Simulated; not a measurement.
# Ca4Si6Ag2, a composed functional: a self-consistent calculation at fixed positions

Program: an electronic-structure code (development build), plane waves with its own PAW datasets. The cell is strained, with displaced atoms. It was generated, and needn't be a real material.

## Input

Lengths are in Å, energies in eV and positions fractional. Keys for the starting density, mixing and convergence are left out.

```yaml
crystal:
  lattice:
    - [-4.029637, 7.277292, 0.037183]
    - [4.03301, 0.024288, 4.28538]
    - [4.19052, 7.370248, -0.111053]
  atoms:
    - { symbol: Ca, position: [0.242515, 0.493025, 0.759703] }
    - { symbol: Ca, position: [0.747459, 0.499772, 0.248646] }
    - { symbol: Ca, position: [0.250865, 0.497134, 0.249829] }
    - { symbol: Ca, position: [0.752698, 0.495124, 0.744606] }
    - { symbol: Si, position: [0.829257, 0.997982, 0.328212] }
    - { symbol: Si, position: [0.160519, 0.007712, 0.677403] }
    - { symbol: Si, position: [0.675228, 0.99793, 0.160341] }
    - { symbol: Si, position: [0.328527, 0.00242, 0.831699] }
    - { symbol: Si, position: [0.161391, 0.999828, 0.163768] }
    - { symbol: Si, position: [0.85023, 0.014423, 0.833052] }
    - { symbol: Ag, position: [0.670454, 0.006472, 0.663995] }
    - { symbol: Ag, position: [0.334625, 0.997791, 0.334721] }
kpoints:
  mp_grid: { grid: [3, 4, 3], shift: [0.0, 0.5, 0.0] }
magnetization:
  spin_polarized: false
scf:
  occupations: { method: fermi_dirac }
  lower_state_search: "off"
hamiltonian:
  pseudopotentials: { kind: paw }
  xc: { exchange: r2scan, correlation: pbesol }
basis:
  ecutwfc: 500
```

## Result

- Free energy: -26379.4702 eV per cell, -2198.2892 eV per atom (its zero depends on the PAW datasets)
- Energy extrapolated to zero smearing: -26379.4452 eV per cell
- Valence electrons: 102
- k-points at the start of the run: 18
- Spin: not polarised

Electrons near each atom are the smooth valence density's integral over a sphere (radii in Å: Ca 1.40, Si 1.40, Ag 1.40). The spheres may overlap, only waves up to 11 Å⁻¹ are summed, and the values aren't ionic charges.

| Atom | Electrons |
|---|---|
| Ca 1 | 8.40 |
| Ca 2 | 8.39 |
| Ca 3 | 8.36 |
| Ca 4 | 8.36 |
| Si 5 | 3.50 |
| Si 6 | 3.56 |
| Si 7 | 3.55 |
| Si 8 | 3.50 |
| Si 9 | 3.46 |
| Si 10 | 3.59 |
| Ag 11 | 18.31 |
| Ag 12 | 18.30 |

Long-wave Fourier components of the smooth valence density, as its integral over the cell times exp(-iG·r), in electrons:

| h k l | d, Å | Re | Im |
|---|---|---|---|
| 1 0 1 | 7.322 | -13.3 | 0.35 |
| 0 0 1 | 5.667 | -13.6 | 0.06 |
| 1 0 0 | 5.575 | -12.7 | 0.27 |
| 0 1 1 | 5.470 | -12.5 | 0.20 |
| 1 -1 0 | 5.434 | -13.9 | 0.25 |
| 0 1 0 | 4.357 | 15.6 | -1.39 |
| 1 -1 -1 | 4.107 | 26.1 | 0.89 |
| 1 0 2 | 3.852 | 26.6 | -0.01 |
| 1 1 2 | 3.772 | 24.6 | -0.18 |
| 2 0 1 | 3.766 | 25.4 | -0.40 |
| 1 -1 1 | 3.760 | -11.7 | 0.06 |
| 2 -1 1 | 3.737 | 25.7 | -0.11 |
| 1 1 1 | 3.729 | -12.6 | 0.56 |
| 2 0 2 | 3.661 | 5.90 | 0.68 |

This state isn't known to be the ground state.
